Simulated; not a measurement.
# Gd2Se2, PBE: a self-consistent calculation at fixed positions

Program: an electronic-structure code (development build), plane waves with its own PAW datasets. The cell is a known structure type with other elements put in, at an estimated volume. It was generated, and needn't be a real material.

## Input

Lengths are in Å, energies in eV and positions fractional. Keys for the starting density, mixing and convergence are left out.

```yaml
crystal:
  lattice:
    - [0.0, 3.100993, 3.100993]
    - [6.201986, 0.0, 6.201986]
    - [3.100993, 3.100993, 0.0]
  atoms:
    - { symbol: Gd, position: [0.0, 0.0, 0.0], spin: 4.32, spin_axis: [0.74047, 0.65607, 0.14586] }
    - { symbol: Se, position: [0.5, 0.25, 0.5] }
    - { symbol: Gd, position: [0.0, 0.5, 0.0], spin: 4.32, spin_axis: [-0.48027, -0.02513, -0.87676] }
    - { symbol: Se, position: [0.5, 0.75, 0.5] }
kpoints:
  mp_grid: { grid: [5, 3, 5], shift: [0.5, 0.5, 0.5] }
magnetization:
  noncollinear: true
  spin_orbit: false
scf:
  occupations: { method: fermi_dirac }
hamiltonian:
  pseudopotentials: { kind: paw }
  xc: pbe
basis:
  ecutwfc: 420
```

## Result

The moments were held by a constraint that the input above leaves out: spin_locking {"lock_directions": true}.

- Free energy: -29609.6642 eV per cell, -7402.4161 eV per atom (its zero depends on the PAW datasets)
- Energy extrapolated to zero smearing: -29609.5395 eV per cell
- Valence electrons: 68
- k-points at the start of the run: 24
- Spin: spinor wavefunctions
- Total spin moment of the cell: about (1.8, 4.3, -5.0) μB

Electrons near each atom are the smooth valence density's integral over a sphere (radii in Å: Gd 1.40, Se 1.40). The spheres may overlap, only waves up to 11 Å⁻¹ are summed, and the values aren't ionic charges. The spin moments are the program's own, under a smooth weight round each atom that overlaps its neighbours', so an atom can show some of a neighbour's spin and they needn't add up to the total.

| Atom | Electrons | Spin moment (x, y, z), μB |
|---|---|---|
| Gd 1 | 15.67 | 4.78, 4.23, 0.94 |
| Se 2 | 15.07 | 0.00, -0.01, 0.01 |
| Gd 3 | 15.67 | -3.10, -0.16, -5.66 |
| Se 4 | 15.07 | 0.00, -0.01, 0.01 |

Long-wave Fourier components of the smooth valence density, as its integral over the cell times exp(-iG·r), in electrons:

| h k l | d, Å | Re | Im |
|---|---|---|---|
| 0 0 1 | 3.581 | -0.38 | 0.00 |
| 0 2 0 | 3.581 | -0.39 | 0.00 |
| 1 0 0 | 3.581 | -0.38 | 0.00 |
| 1 2 1 | 3.581 | -0.38 | 0.00 |
| 0 2 1 | 3.101 | 43.7 | 0.00 |
| 1 0 1 | 3.101 | 43.7 | 0.00 |
| 1 2 0 | 3.101 | 43.7 | 0.00 |
| 0 2 -1 | 2.193 | 32.0 | 0.00 |
| 1 0 -1 | 2.193 | 32.0 | 0.00 |
| 1 2 2 | 2.193 | 32.0 | 0.00 |
| 1 4 1 | 2.193 | 32.0 | 0.00 |
| 1 -2 0 | 2.193 | 32.0 | 0.00 |
| 2 2 1 | 2.193 | 32.0 | 0.00 |
| 1 2 -1 | 1.870 | -2.53 | 0.00 |
